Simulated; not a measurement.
# N8Zn4Ge4, PBE: a self-consistent calculation at fixed positions

Program: an electronic-structure code (development build), plane waves with its own PAW datasets. The cell matches entry 1528213 of the Crystallography Open Database, at 1.038 times its volume per atom.

## Input

Lengths are in Å, energies in eV and positions fractional. Keys for the starting density, mixing and convergence are left out.

```yaml
crystal:
  lattice:
    - [5.523202, 0.0, 0.0]
    - [0.0, 6.522725, 0.0]
    - [0.0, 0.0, 5.259903]
  atoms:
    - { symbol: "N", position: [0.07, 0.115, 0.365] }
    - { symbol: "N", position: [0.93, 0.885, 0.865] }
    - { symbol: "N", position: [0.43, 0.615, 0.865] }
    - { symbol: "N", position: [0.57, 0.385, 0.365] }
    - { symbol: Zn, position: [0.083, 0.62, 0.0] }
    - { symbol: Zn, position: [0.917, 0.38, 0.5] }
    - { symbol: Zn, position: [0.417, 0.12, 0.5] }
    - { symbol: Zn, position: [0.583, 0.88, 0.0] }
    - { symbol: Ge, position: [0.083, 0.125, 0.0] }
    - { symbol: Ge, position: [0.917, 0.875, 0.5] }
    - { symbol: Ge, position: [0.417, 0.625, 0.5] }
    - { symbol: Ge, position: [0.583, 0.375, 0.0] }
    - { symbol: "N", position: [0.095, 0.64, 0.385] }
    - { symbol: "N", position: [0.905, 0.36, 0.885] }
    - { symbol: "N", position: [0.405, 0.14, 0.885] }
    - { symbol: "N", position: [0.595, 0.86, 0.385] }
kpoints:
  mp_grid: { grid: [3, 3, 4], shift: [0.0, 0.0, 0.0] }
magnetization:
  spin_polarized: false
scf:
  occupations: { method: fermi_dirac }
  lower_state_search: "off"
hamiltonian:
  pseudopotentials: { kind: paw }
  xc: pbe
basis:
  ecutwfc: 420
```

## Result

- Free energy: -33530.5956 eV per cell, -2095.6622 eV per atom (its zero depends on the PAW datasets)
- Energy extrapolated to zero smearing: -33530.5956 eV per cell
- Valence electrons: 144
- k-points at the start of the run: 12
- Spin: not polarised

Electrons near each atom are the smooth valence density's integral over a sphere (radii in Å: N 1.02, Zn 1.40, Ge 1.40). The spheres may overlap, only waves up to 11 Å⁻¹ are summed, and the values aren't ionic charges.

| Atom | Electrons |
|---|---|
| N 1 | 4.96 |
| N 2 | 4.96 |
| N 3 | 4.96 |
| N 4 | 4.96 |
| Zn 5 | 11.80 |
| Zn 6 | 11.80 |
| Zn 7 | 11.80 |
| Zn 8 | 11.80 |
| Ge 9 | 13.93 |
| Ge 10 | 13.93 |
| Ge 11 | 13.93 |
| Ge 12 | 13.93 |
| N 13 | 4.99 |
| N 14 | 4.99 |
| N 15 | 4.99 |
| N 16 | 4.99 |

Long-wave Fourier components of the smooth valence density, as its integral over the cell times exp(-iG·r), in electrons:

| h k l | d, Å | Re | Im |
|---|---|---|---|
| 1 1 0 | 4.215 | 5.14 | 0.00 |
| 1 -1 0 | 4.215 | 5.14 | 0.00 |
| 0 1 1 | 4.095 | 0.22 | -6.98 |
| 0 1 -1 | 4.095 | -0.22 | -6.98 |
| 1 1 1 | 3.289 | -0.09 | -2.12 |
| 1 1 -1 | 3.289 | 0.09 | -2.12 |
| 1 -1 1 | 3.289 | -0.09 | -2.12 |
| 1 -1 -1 | 3.289 | 0.09 | -2.12 |
| 0 2 0 | 3.261 | 1.30 | 0.00 |
| 1 2 0 | 2.808 | -47.4 | 0.00 |
| 1 -2 0 | 2.808 | 47.4 | 0.00 |
| 2 0 0 | 2.762 | 47.7 | 0.00 |
| 0 0 2 | 2.630 | 66.7 | 24.6 |
| 2 1 0 | 2.543 | -0.44 | 0.00 |

This state isn't known to be the ground state.
